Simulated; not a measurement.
# Sr6H6Br6Sc2Au2Si2, PBE: a self-consistent calculation at fixed positions

Program: an electronic-structure code (development build), plane waves with its own PAW datasets. The cell is a stack of two films. It was generated, and needn't be a real material.

## Input

Lengths are in Å, energies in eV and positions fractional. Keys for the starting density, mixing and convergence are left out.

```yaml
crystal:
  lattice:
    - [7.153308, 0.166764, 0.119355]
    - [-0.100179, -4.166169, 0.02544]
    - [0.288382, -0.102323, 17.767553]
  atoms:
    - { symbol: Sr, position: [0.611823, 0.811374, 0.053534] }
    - { symbol: Sr, position: [0.628971, 0.834719, 0.326517] }
    - { symbol: Sr, position: [0.602645, 0.738266, 0.574121] }
    - { symbol: Sr, position: [0.317463, 0.298253, 0.2033] }
    - { symbol: Sr, position: [0.321409, 0.319895, 0.46229] }
    - { symbol: Sr, position: [0.270508, 0.290086, 0.723307] }
    - { symbol: H, position: [0.470357, 0.306985, 0.061563] }
    - { symbol: H, position: [0.45261, 0.32686, 0.320867] }
    - { symbol: H, position: [0.475224, 0.318248, 0.585953] }
    - { symbol: H, position: [0.469673, 0.837909, 0.191633] }
    - { symbol: H, position: [0.486961, 0.781793, 0.450941] }
    - { symbol: H, position: [0.472737, 0.765236, 0.716422] }
    - { symbol: Br, position: [0.129673, 0.817939, 0.06781] }
    - { symbol: Br, position: [0.171737, 0.774828, 0.321316] }
    - { symbol: Br, position: [0.15574, 0.847174, 0.586231] }
    - { symbol: Br, position: [0.764509, 0.257538, 0.192618] }
    - { symbol: Br, position: [0.777534, 0.318445, 0.44839] }
    - { symbol: Br, position: [0.767472, 0.298396, 0.710277] }
    - { symbol: Sc, position: [0.801126, 0.533282, 0.970152] }
    - { symbol: Au, position: [0.498226, 0.036898, 0.895723] }
    - { symbol: Au, position: [0.078653, 0.047191, 0.888121] }
    - { symbol: Sc, position: [0.274891, 0.534663, 0.961823] }
    - { symbol: Si, position: [0.591913, 0.509795, 0.828683] }
    - { symbol: Si, position: [0.986774, 0.577865, 0.828165] }
kpoints:
  mp_grid: { grid: [3, 4, 1], shift: [0.0, 0.0, 0.5] }
magnetization:
  spin_polarized: false
scf:
  occupations: { method: gaussian, width: 0.0141 }
  lower_state_search: "off"
hamiltonian:
  pseudopotentials: { kind: paw }
  xc: pbe
total_charge: 1
basis:
  ecutwfc: 420
```

## Result

- Free energy: -69926.1305 eV per cell, -2913.5888 eV per atom (its zero depends on the PAW datasets)
- Energy extrapolated to zero smearing: -69926.1294 eV per cell
- Valence electrons: 175
- k-points at the start of the run: 7
- Spin: not polarised

Electrons near each atom are the smooth valence density's integral over a sphere (radii in Å: Sr 1.40, H 0.66, Br 1.40, Sc 1.40, Au 1.40, Si 1.40). The spheres may overlap, only waves up to 11 Å⁻¹ are summed, and the values aren't ionic charges.

| Atom | Electrons |
|---|---|
| Sr 1 | 8.29 |
| Sr 2 | 8.01 |
| Sr 3 | 8.10 |
| Sr 4 | 8.04 |
| Sr 5 | 8.02 |
| Sr 6 | 8.01 |
| H 7 | 0.64 |
| H 8 | 0.67 |
| H 9 | 0.70 |
| H 10 | 0.65 |
| H 11 | 0.69 |
| H 12 | 0.60 |
| Br 13 | 6.12 |
| Br 14 | 6.10 |
| Br 15 | 6.09 |
| Br 16 | 6.08 |
| Br 17 | 6.10 |
| Br 18 | 6.05 |
| Sc 19 | 9.66 |
| Au 20 | 17.98 |
| Au 21 | 18.00 |
| Sc 22 | 9.58 |
| Si 23 | 3.21 |
| Si 24 | 3.34 |

Long-wave Fourier components of the smooth valence density, as its integral over the cell times exp(-iG·r), in electrons:

| h k l | d, Å | Re | Im |
|---|---|---|---|
| 0 0 1 | 17.759 | 32.0 | 17.0 |
| 0 0 2 | 8.880 | 18.9 | 29.9 |
| 1 0 0 | 7.144 | -20.4 | -11.5 |
| 1 0 1 | 6.706 | 10.3 | 1.90 |
| 1 0 -1 | 6.553 | -0.91 | -9.04 |
| 0 0 3 | 5.920 | -0.08 | 30.2 |
| 1 0 2 | 5.659 | 2.92 | 3.74 |
| 1 0 -2 | 5.478 | -8.88 | 0.28 |
| 1 0 3 | 4.635 | 7.38 | 3.29 |
| 1 0 -3 | 4.485 | -7.91 | 8.64 |
| 0 0 4 | 4.440 | -9.20 | 17.4 |
| 0 1 0 | 4.162 | 9.25 | -3.84 |
| 0 1 1 | 4.064 | 17.6 | 9.08 |
| 0 1 -1 | 4.041 | 2.13 | -5.91 |

This state isn't known to be the ground state.
